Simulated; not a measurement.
# Ba2ReO5BrMg, a composed functional: a self-consistent calculation at fixed positions

Program: an electronic-structure code (development build), plane waves with its own PAW datasets. The cell is a crystal's, with a point defect. It was generated, and needn't be a real material.

## Input

Lengths are in Å, energies in eV and positions fractional. Keys for the starting density, mixing and convergence are left out.

```yaml
crystal:
  lattice:
    - [-0.025218, 4.219495, 4.197734]
    - [4.237991, -0.000536, 4.173052]
    - [4.271223, 4.228044, -0.033768]
  atoms:
    - { symbol: Ba, position: [0.261895, 0.243734, 0.25107] }
    - { symbol: Ba, position: [0.715824, 0.749494, 0.763068] }
    - { symbol: Re, position: [0.011861, 0.963785, 0.006539] }
    - { symbol: O, position: [0.759357, 0.247799, 0.241318] }
    - { symbol: Br, position: [0.263171, 0.737913, 0.24098] }
    - { symbol: O, position: [0.237942, 0.768573, 0.746825] }
    - { symbol: O, position: [0.767362, 0.251846, 0.759915] }
    - { symbol: O, position: [0.255195, 0.241224, 0.740158] }
    - { symbol: O, position: [0.781609, 0.760456, 0.218545] }
    - { symbol: Mg, position: [0.508515, 0.502701, 0.502575] }
kpoints:
  mp_grid: { grid: [4, 4, 4], shift: [0.0, 0.5, 0.5] }
magnetization:
  spin_polarized: false
scf:
  occupations: { method: fermi_dirac }
  lower_state_search: "off"
hamiltonian:
  pseudopotentials: { kind: paw }
  xc: { exchange: { slater: 0.58, pbe: 0.42 }, correlation: lyp }
total_charge: 1
basis:
  ecutwfc: 420
```

## Result

- Free energy: -29682.2749 eV per cell, -2968.2275 eV per atom (its zero depends on the PAW datasets)
- Energy extrapolated to zero smearing: -29682.2094 eV per cell
- Valence electrons: 81
- k-points at the start of the run: 32
- Spin: not polarised

Electrons near each atom are the smooth valence density's integral over a sphere (radii in Å: Ba 1.40, Re 1.40, O 0.95, Br 1.40, Mg 1.40). The spheres may overlap, only waves up to 11 Å⁻¹ are summed, and the values aren't ionic charges.

| Atom | Electrons |
|---|---|
| Ba 1 | 7.34 |
| Ba 2 | 7.35 |
| Re 3 | 14.32 |
| O 4 | 5.51 |
| Br 5 | 6.96 |
| O 6 | 5.61 |
| O 7 | 5.54 |
| O 8 | 5.52 |
| O 9 | 5.68 |
| Mg 10 | 9.48 |

Long-wave Fourier components of the smooth valence density, as its integral over the cell times exp(-iG·r), in electrons:

| h k l | d, Å | Re | Im |
|---|---|---|---|
| 0 0 1 | 4.914 | 5.04 | 0.37 |
| 1 0 0 | 4.901 | 2.98 | -0.12 |
| 0 1 0 | 4.863 | 3.84 | 1.86 |
| 1 1 1 | 4.862 | 6.30 | 2.33 |
| 0 1 1 | 4.267 | 16.9 | 3.65 |
| 1 0 1 | 4.224 | 18.8 | -0.47 |
| 1 1 0 | 4.202 | 17.3 | 0.18 |
| 1 0 -1 | 3.015 | 11.7 | 2.05 |
| 1 1 2 | 3.005 | 14.6 | 1.54 |
| 1 -1 0 | 2.999 | 14.1 | -2.99 |
| 0 1 -1 | 2.982 | 14.2 | 2.77 |
| 2 1 1 | 2.976 | 14.5 | 2.39 |
| 1 2 1 | 2.974 | 10.7 | 2.39 |
| 0 1 2 | 2.579 | 0.36 | 3.33 |

This state isn't known to be the ground state.
